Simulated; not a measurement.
# Ru2HoSi2, PBE: a self-consistent calculation at fixed positions

Program: an electronic-structure code (development build), plane waves with its own PAW datasets. The cell is strained, with displaced atoms. It was generated, and needn't be a real material.

## Input

Lengths are in Å, energies in eV and positions fractional. Keys for the starting density, mixing and convergence are left out.

```yaml
crystal:
  lattice:
    - [0.089086, 4.171342, 0.09156]
    - [4.157977, 0.089086, -0.026382]
    - [2.153938, 2.024689, -4.681224]
  atoms:
    - { symbol: Ru, position: [0.687124, 0.244313, 0.534681] }
    - { symbol: Ru, position: [0.275058, 0.789466, 0.501662] }
    - { symbol: Ho, position: [0.00547, 0.98885, 0.021824] }
    - { symbol: Si, position: [0.385679, 0.352058, 0.280827] }
    - { symbol: Si, position: [0.578053, 0.605483, 0.779039] }
kpoints:
  mp_grid: { grid: [5, 5, 4], shift: [0.0, 0.5, 0.5] }
magnetization:
  spin_polarized: true
scf:
  occupations: { method: fermi_dirac, width: 0.0768 }
hamiltonian:
  pseudopotentials: { kind: paw }
  xc: pbe
basis:
  ecutwfc: 420
```

## Result

- Free energy: -24350.7800 eV per cell, -4870.1560 eV per atom (its zero depends on the PAW datasets)
- Energy extrapolated to zero smearing: -24350.7286 eV per cell
- Valence electrons: 61
- k-points at the start of the run: 50
- Spin: collinear
- Total spin moment of the cell: about 3.8 μB

Electrons near each atom are the smooth valence density's integral over a sphere (radii in Å: Ru 1.40, Ho 1.40, Si 1.40). The spheres may overlap, only waves up to 11 Å⁻¹ are summed, and the values aren't ionic charges. The spin moments are the program's own, from other spheres that don't overlap.

| Atom | Electrons | Spin moment, μB |
|---|---|---|
| Ru 1 | 15.61 | 0.02 |
| Ru 2 | 15.62 | 0.02 |
| Ho 3 | 18.87 | 3.67 |
| Si 4 | 4.49 | 0.00 |
| Si 5 | 4.09 | 0.00 |

Long-wave Fourier components of the smooth valence density, as its integral over the cell times exp(-iG·r), in electrons:

| h k l | d, Å | Re | Im |
|---|---|---|---|
| 0 0 1 | 4.710 | -8.75 | 0.60 |
| 1 0 0 | 3.874 | 6.12 | -1.68 |
| 0 1 1 | 3.822 | 12.0 | -0.69 |
| 0 1 0 | 3.782 | 16.2 | 0.39 |
| 1 0 1 | 3.748 | 17.2 | -2.46 |
| 1 1 1 | 3.007 | -2.74 | 0.67 |
| 1 -1 0 | 2.880 | -3.08 | -5.60 |
| 1 0 -1 | 2.563 | 18.5 | 2.85 |
| 1 1 0 | 2.560 | 27.1 | 0.65 |
| 0 1 2 | 2.522 | 11.4 | -2.23 |
| 1 1 2 | 2.510 | 26.4 | -6.12 |
| 1 -1 -1 | 2.503 | 26.5 | 5.63 |
| 0 1 -1 | 2.488 | 8.31 | 2.65 |
| 1 0 2 | 2.455 | 10.7 | -3.61 |

This state isn't known to be the ground state. An open f shell has many self-consistent states, and a run often ends in a higher one.
